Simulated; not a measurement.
# SnPNi2, PBE: a self-consistent calculation at fixed positions

Program: an electronic-structure code (development build), plane waves with its own PAW datasets. The cell is a known structure type with other elements put in, then strained and with its atoms displaced. It was generated, and needn't be a real material.

## Input

Lengths are in Å, energies in eV and positions fractional. Keys for the starting density, mixing and convergence are left out.

```yaml
crystal:
  lattice:
    - [0.039429, 3.285798, 3.217814]
    - [3.197232, 0.067664, 3.189579]
    - [3.22705, 3.287381, 0.037846]
  atoms:
    - { symbol: Sn, position: [0.482402, 0.504696, 0.524586] }
    - { symbol: P, position: [0.020926, 0.977068, 0.985663] }
    - { symbol: Ni, position: [0.289348, 0.229499, 0.251202] }
    - { symbol: Ni, position: [0.794905, 0.806526, 0.709622] }
kpoints:
  mp_grid: { grid: [5, 5, 5], shift: [0.0, 0.5, 0.5] }
magnetization:
  spin_polarized: false
scf:
  occupations: { method: gaussian, width: 0.2383 }
  lower_state_search: "off"
hamiltonian:
  pseudopotentials: { kind: paw }
  xc: pbe
basis:
  ecutwfc: 420
```

## Result

- Free energy: -18458.5582 eV per cell, -4614.6396 eV per atom (its zero depends on the PAW datasets)
- Energy extrapolated to zero smearing: -18458.5043 eV per cell
- Valence electrons: 55
- k-points at the start of the run: 63
- Spin: not polarised

Electrons near each atom are the smooth valence density's integral over a sphere (radii in Å: Sn 1.40, P 1.39, Ni 1.38). The spheres may overlap, only waves up to 11 Å⁻¹ are summed, and the values aren't ionic charges.

| Atom | Electrons |
|---|---|
| Sn 1 | 12.31 |
| P 2 | 4.23 |
| Ni 3 | 17.38 |
| Ni 4 | 17.43 |

Long-wave Fourier components of the smooth valence density, as its integral over the cell times exp(-iG·r), in electrons:

| h k l | d, Å | Re | Im |
|---|---|---|---|
| 1 1 1 | 3.761 | -10.8 | 1.93 |
| 0 0 1 | 3.703 | -10.8 | 1.21 |
| 1 0 0 | 3.701 | -6.47 | -1.52 |
| 0 1 0 | 3.658 | 0.06 | -0.18 |
| 1 0 1 | 3.252 | -17.1 | 3.51 |
| 0 1 1 | 3.192 | -17.5 | -1.38 |
| 1 1 0 | 3.184 | -14.7 | 10.7 |
| 1 1 2 | 2.303 | 29.9 | -4.35 |
| 2 1 1 | 2.299 | 26.9 | -11.3 |
| 1 2 1 | 2.257 | 26.6 | -8.22 |
| 1 -1 0 | 2.254 | 28.7 | -2.72 |
| 0 1 -1 | 2.252 | 27.4 | -4.25 |
| 1 0 -1 | 2.251 | 27.5 | -7.18 |
| 2 1 2 | 1.977 | -4.56 | 0.48 |

This state isn't known to be the ground state.
